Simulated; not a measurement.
# Se3Sb2, r2SCAN: a self-consistent calculation at fixed positions

Program: an electronic-structure code (development build), plane waves with its own PAW datasets. The cell is a known structure type with other elements put in, at an estimated volume. It was generated, and needn't be a real material.

## Input

Lengths are in Å, energies in eV and positions fractional. Keys for the starting density, mixing and convergence are left out.

```yaml
crystal:
  lattice:
    - [2.080112, 3.602856, 0.0]
    - [-2.080112, 3.602856, 0.0]
    - [-2.080112, 1.200949, 10.070133]
  atoms:
    - { symbol: Se, position: [0.401, 0.198, 0.203] }
    - { symbol: Se, position: [0.599, 0.802, 0.797] }
    - { symbol: Sb, position: [0.222, 0.556, 0.666] }
    - { symbol: Sb, position: [0.778, 0.444, 0.334] }
    - { symbol: Se, position: [0.0, 0.0, 0.0] }
kpoints:
  mp_grid: { grid: [5, 5, 2], shift: [0.0, 0.0, 0.5] }
magnetization:
  spin_polarized: false
scf:
  occupations: { method: fermi_dirac }
  lower_state_search: "off"
hamiltonian:
  pseudopotentials: { kind: paw }
  xc: r2scan
basis:
  ecutwfc: 500
```

## Result

- Free energy: -29431.3378 eV per cell, -5886.2676 eV per atom (its zero depends on the PAW datasets)
- Energy extrapolated to zero smearing: -29431.3089 eV per cell
- Valence electrons: 78
- k-points at the start of the run: 15
- Spin: not polarised

Electrons near each atom are the smooth valence density's integral over a sphere (radii in Å: Se 1.40, Sb 1.40). The spheres may overlap, only waves up to 11 Å⁻¹ are summed, and the values aren't ionic charges.

| Atom | Electrons |
|---|---|
| Se 1 | 14.85 |
| Se 2 | 14.85 |
| Sb 3 | 12.94 |
| Sb 4 | 12.94 |
| Se 5 | 14.77 |

Long-wave Fourier components of the smooth valence density, as its integral over the cell times exp(-iG·r), in electrons:

| h k l | d, Å | Re | Im |
|---|---|---|---|
| 0 0 1 | 10.070 | 10.2 | 0.00 |
| 0 0 2 | 5.035 | -20.5 | 0.00 |
| 1 1 0 | 3.578 | -3.91 | 0.00 |
| 0 1 1 | 3.578 | -3.92 | 0.00 |
| 1 0 0 | 3.578 | -3.91 | 0.00 |
| 1 1 1 | 3.505 | 0.94 | 0.00 |
| 0 1 0 | 3.505 | 0.94 | 0.00 |
| 1 0 -1 | 3.505 | 0.94 | 0.00 |
| 0 0 3 | 3.357 | 13.0 | 0.00 |
| 1 1 -1 | 3.252 | 7.69 | 0.00 |
| 0 1 2 | 3.252 | 7.69 | 0.00 |
| 1 0 1 | 3.252 | 7.69 | 0.00 |
| 0 1 -1 | 3.095 | 47.1 | 0.00 |
| 1 0 -2 | 3.095 | 47.1 | 0.00 |

This state isn't known to be the ground state.
